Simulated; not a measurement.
# HgC4F6W, PBE: a self-consistent calculation at fixed positions

Program: an electronic-structure code (development build), plane waves with its own PAW datasets. The cell is a crystal's, with a point defect. It was generated, and needn't be a real material.

## Input

Lengths are in Å, energies in eV and positions fractional. Keys for the starting density, mixing and convergence are left out.

```yaml
crystal:
  lattice:
    - [5.048355, 0.041439, -0.028545]
    - [-1.677188, 5.555838, 0.06052]
    - [-2.206421, -2.342085, 5.7045]
  atoms:
    - { symbol: Hg, position: [0.992711, 0.009039, 0.006434] }
    - { symbol: C, position: [0.215164, 0.113572, 0.808711] }
    - { symbol: C, position: [0.789437, 0.866516, 0.188748] }
    - { symbol: F, position: [0.39848, 0.020215, 0.752948] }
    - { symbol: F, position: [0.601359, 0.994517, 0.256058] }
    - { symbol: C, position: [0.201201, 0.332123, 0.753166] }
    - { symbol: C, position: [0.821176, 0.678379, 0.262972] }
    - { symbol: F, position: [0.333605, 0.410048, 0.615643] }
    - { symbol: F, position: [0.67881, 0.60771, 0.385396] }
    - { symbol: F, position: [0.029701, 0.477446, 0.78693] }
    - { symbol: F, position: [0.979357, 0.543892, 0.222462] }
    - { symbol: W, position: [0.304061, 0.985744, 0.421593] }
kpoints:
  mp_grid: { grid: [4, 4, 3], shift: [0.0, 0.0, 0.5] }
magnetization:
  spin_polarized: false
scf:
  occupations: { method: fermi_dirac }
  lower_state_search: "off"
hamiltonian:
  pseudopotentials: { kind: paw }
  xc: pbe
basis:
  ecutwfc: 420
```

## Result

- Free energy: -30033.0597 eV per cell, -2502.7550 eV per atom (its zero depends on the PAW datasets)
- Energy extrapolated to zero smearing: -30032.9995 eV per cell
- Valence electrons: 92
- k-points at the start of the run: 26
- Spin: not polarised

Electrons near each atom are the smooth valence density's integral over a sphere (radii in Å: Hg 1.40, C 1.06, F 0.96, W 1.40). The spheres may overlap, only waves up to 11 Å⁻¹ are summed, and the values aren't ionic charges.

| Atom | Electrons |
|---|---|
| Hg 1 | 18.96 |
| C 2 | 4.84 |
| C 3 | 4.61 |
| F 4 | 6.96 |
| F 5 | 6.79 |
| C 6 | 4.86 |
| C 7 | 5.75 |
| F 8 | 6.80 |
| F 9 | 6.88 |
| F 10 | 6.76 |
| F 11 | 6.90 |
| W 12 | 12.55 |

Long-wave Fourier components of the smooth valence density, as its integral over the cell times exp(-iG·r), in electrons:

| h k l | d, Å | Re | Im |
|---|---|---|---|
| 0 0 1 | 5.713 | 2.26 | -6.28 |
| 0 1 0 | 5.176 | 19.4 | 1.34 |
| 0 1 -1 | 4.824 | -4.37 | 3.82 |
| 1 0 -1 | 4.563 | 3.39 | 8.41 |
| 1 0 0 | 4.349 | 12.6 | -8.95 |
| 1 -1 0 | 4.268 | 10.8 | -8.62 |
| 1 -1 -1 | 3.650 | 14.3 | 7.17 |
| 0 1 1 | 3.280 | 27.0 | -6.74 |
| 1 1 -1 | 3.233 | 14.0 | 5.56 |
| 1 -1 1 | 3.227 | 3.49 | 8.65 |
| 1 0 -2 | 3.094 | 6.94 | -0.37 |
| 0 1 -2 | 3.016 | 17.7 | -5.83 |
| 1 0 1 | 2.899 | 38.5 | 5.75 |
| 0 0 2 | 2.857 | -9.87 | 6.55 |

This state isn't known to be the ground state.
